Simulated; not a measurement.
# PbTiO3, LDA: a self-consistent calculation at fixed positions

Program: an electronic-structure code (development build), plane waves with its own PAW datasets. The cell matches entry 2107521 of the Crystallography Open Database, at 1.023 times its volume per atom.

## Input

Lengths are in Å, energies in eV and positions fractional. Keys for the starting density, mixing and convergence are left out.

```yaml
crystal:
  lattice:
    - [3.9284048, 0.0, 0.0]
    - [0.0, 3.9284048, 0.0]
    - [0.0, 0.0, 4.18098252]
  atoms:
    - { symbol: Pb, position: [0.0, 0.0, 0.0] }
    - { symbol: Ti, position: [0.5, 0.5, 0.5382] }
    - { symbol: O, position: [0.5, 0.5, 0.113] }
    - { symbol: O, position: [0.5, 0.0, 0.615] }
    - { symbol: O, position: [0.0, 0.5, 0.615] }
kpoints:
  mp_grid: { grid: [5, 5, 4], shift: [0.0, 0.0, 0.5] }
magnetization:
  spin_polarized: false
scf:
  occupations: { method: fermi_dirac }
  lower_state_search: "off"
hamiltonian:
  pseudopotentials: { kind: paw }
  xc: lda
basis:
  ecutwfc: 420
```

## Result

- Free energy: -15722.7247 eV per cell, -3144.5449 eV per atom (its zero depends on the PAW datasets)
- Energy extrapolated to zero smearing: -15722.7247 eV per cell
- Valence electrons: 44
- k-points at the start of the run: 12
- Spin: not polarised

Electrons near each atom are the smooth valence density's integral over a sphere (radii in Å: Pb 1.40, Ti 1.40, O 0.95). The spheres may overlap, only waves up to 11 Å⁻¹ are summed, and the values aren't ionic charges.

| Atom | Electrons |
|---|---|
| Pb 1 | 11.82 |
| Ti 2 | 11.97 |
| O 3 | 5.65 |
| O 4 | 5.66 |
| O 5 | 5.66 |

Long-wave Fourier components of the smooth valence density, as its integral over the cell times exp(-iG·r), in electrons:

| h k l | d, Å | Re | Im |
|---|---|---|---|
| 0 0 1 | 4.181 | -2.77 | 5.54 |
| 0 1 0 | 3.928 | -4.33 | 0.00 |
| 1 0 0 | 3.928 | -4.33 | 0.00 |
| 0 1 1 | 2.863 | 10.5 | 1.18 |
| 0 1 -1 | 2.863 | 10.5 | -1.18 |
| 1 0 1 | 2.863 | 10.5 | 1.18 |
| 1 0 -1 | 2.863 | 10.5 | -1.18 |
| 1 1 0 | 2.778 | 9.32 | 0.00 |
| 1 -1 0 | 2.778 | 9.32 | 0.00 |
| 1 1 1 | 2.314 | 8.04 | -5.82 |
| 1 1 -1 | 2.314 | 8.04 | 5.82 |
| 1 -1 1 | 2.314 | 8.04 | -5.82 |
| 1 -1 -1 | 2.314 | 8.04 | 5.82 |
| 0 0 2 | 2.091 | 10.3 | -11.8 |

This state isn't known to be the ground state.
